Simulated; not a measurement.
# Li2S2Rb2, PBE: a self-consistent calculation at fixed positions

Program: an electronic-structure code (development build), plane waves with its own PAW datasets. The cell matches entry 7223669 of the Crystallography Open Database, at 0.974 times its volume per atom.

## Input

Lengths are in Å, energies in eV and positions fractional. Keys for the starting density, mixing and convergence are left out.

```yaml
crystal:
  lattice:
    - [4.384677, 0.0, 0.0]
    - [0.0, 4.384677, 0.0]
    - [0.0, 0.0, 7.190514]
  atoms:
    - { symbol: Li, position: [0.0, 0.0, 0.0] }
    - { symbol: Li, position: [0.5, 0.5, 0.0] }
    - { symbol: S, position: [0.0, 0.5, 0.1798] }
    - { symbol: S, position: [0.5, 0.0, 0.8202] }
    - { symbol: Rb, position: [0.0, 0.5, 0.6576] }
    - { symbol: Rb, position: [0.5, 0.0, 0.3424] }
kpoints:
  mp_grid: { grid: [4, 4, 3], shift: [0.0, 0.0, 0.5] }
magnetization:
  spin_polarized: false
scf:
  occupations: { method: fermi_dirac }
  lower_state_search: "off"
hamiltonian:
  pseudopotentials: { kind: paw }
  xc: pbe
basis:
  ecutwfc: 420
```

## Result

- Free energy: -8755.3596 eV per cell, -1459.2266 eV per atom (its zero depends on the PAW datasets)
- Energy extrapolated to zero smearing: -8755.3596 eV per cell
- Valence electrons: 36
- k-points at the start of the run: 12
- Spin: not polarised

Electrons near each atom are the smooth valence density's integral over a sphere (radii in Å: Li 1.40, S 1.32, Rb 1.40). The spheres may overlap, only waves up to 11 Å⁻¹ are summed, and the values aren't ionic charges.

| Atom | Electrons |
|---|---|
| Li 1 | 2.78 |
| Li 2 | 2.78 |
| S 3 | 5.33 |
| S 4 | 5.33 |
| Rb 5 | 7.49 |
| Rb 6 | 7.49 |

Long-wave Fourier components of the smooth valence density, as its integral over the cell times exp(-iG·r), in electrons:

| h k l | d, Å | Re | Im |
|---|---|---|---|
| 0 0 1 | 7.191 | 1.64 | 0.00 |
| 0 1 1 | 3.744 | 0.00 | -2.05 |
| 0 1 -1 | 3.744 | 0.00 | 2.05 |
| 1 0 1 | 3.744 | 0.00 | 2.05 |
| 1 0 -1 | 3.744 | 0.00 | -2.05 |
| 0 0 2 | 3.595 | -4.61 | 0.00 |
| 1 1 0 | 3.100 | -10.7 | 0.00 |
| 1 -1 0 | 3.100 | -10.7 | 0.00 |
| 1 1 1 | 2.847 | 5.89 | 0.00 |
| 1 1 -1 | 2.847 | 5.89 | 0.00 |
| 1 -1 1 | 2.847 | 5.89 | 0.00 |
| 1 -1 -1 | 2.847 | 5.89 | 0.00 |
| 0 1 2 | 2.780 | 0.00 | 10.4 |
| 0 1 -2 | 2.780 | 0.00 | -10.4 |

This state isn't known to be the ground state.
